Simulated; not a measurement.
# Ag2Cr2S4Si, a composed functional: a self-consistent calculation at fixed positions

Program: an electronic-structure code (development build), plane waves with its own PAW datasets. The cell is a crystal's, with a point defect. It was generated, and needn't be a real material.

## Input

Lengths are in Å, energies in eV and positions fractional. Keys for the starting density, mixing and convergence are left out.

```yaml
crystal:
  lattice:
    - [5.573198, 3.207468, 0.075296]
    - [-1.79248, 3.094447, 0.112253]
    - [1.821688, 1.301183, 7.398914]
  atoms:
    - { symbol: Ag, position: [0.337753, 0.494927, 0.482712] }
    - { symbol: Ag, position: [0.859262, 0.984127, 0.467884] }
    - { symbol: Cr, position: [0.998721, 0.022088, 0.003347] }
    - { symbol: Cr, position: [0.491837, 0.50727, 0.986178] }
    - { symbol: S, position: [0.245584, 0.508316, 0.800051] }
    - { symbol: S, position: [0.741771, 0.991858, 0.801062] }
    - { symbol: S, position: [0.255444, 0.99135, 0.194457] }
    - { symbol: S, position: [0.789302, 0.498763, 0.191958] }
    - { symbol: Si, position: [0.384179, 0.044304, 0.775647] }
kpoints:
  mp_grid: { grid: [3, 5, 3], shift: [0.5, 0.0, 0.0] }
magnetization:
  spin_polarized: false
scf:
  occupations: { method: fermi_dirac }
  lower_state_search: "off"
hamiltonian:
  pseudopotentials: { kind: paw }
  xc: { exchange: r2scan, correlation: pbe }
basis:
  ecutwfc: 500
```

## Result

- Free energy: -26231.0130 eV per cell, -2914.5570 eV per atom (its zero depends on the PAW datasets)
- Energy extrapolated to zero smearing: -26230.8349 eV per cell
- Valence electrons: 94
- k-points at the start of the run: 23
- Spin: not polarised

Electrons near each atom are the smooth valence density's integral over a sphere (radii in Å: Ag 1.40, Cr 1.40, S 1.32, Si 1.40). The spheres may overlap, only waves up to 11 Å⁻¹ are summed, and the values aren't ionic charges.

| Atom | Electrons |
|---|---|
| Ag 1 | 17.93 |
| Ag 2 | 17.90 |
| Cr 3 | 13.23 |
| Cr 4 | 13.20 |
| S 5 | 6.09 |
| S 6 | 5.44 |
| S 7 | 5.31 |
| S 8 | 5.31 |
| Si 9 | 4.39 |

Long-wave Fourier components of the smooth valence density, as its integral over the cell times exp(-iG·r), in electrons:

| h k l | d, Å | Re | Im |
|---|---|---|---|
| 0 0 1 | 7.362 | -1.47 | -1.42 |
| 1 0 0 | 6.134 | 0.63 | -3.88 |
| 1 0 1 | 5.613 | 1.06 | -4.86 |
| 1 0 -1 | 4.141 | -3.56 | 5.28 |
| 1 0 2 | 3.681 | 0.53 | -2.24 |
| 0 0 2 | 3.681 | 35.5 | 10.0 |
| 0 1 0 | 3.571 | 1.43 | 0.02 |
| 0 1 1 | 3.293 | 0.72 | -2.75 |
| 2 0 1 | 3.192 | 28.5 | -21.1 |
| 0 1 -1 | 3.139 | -0.03 | -0.52 |
| 1 -1 0 | 3.114 | 33.6 | 21.3 |
| 2 0 0 | 3.067 | 0.13 | 27.4 |
| 1 1 0 | 3.059 | 30.4 | 20.1 |
| 1 1 1 | 3.052 | -1.17 | -25.1 |

This state isn't known to be the ground state.
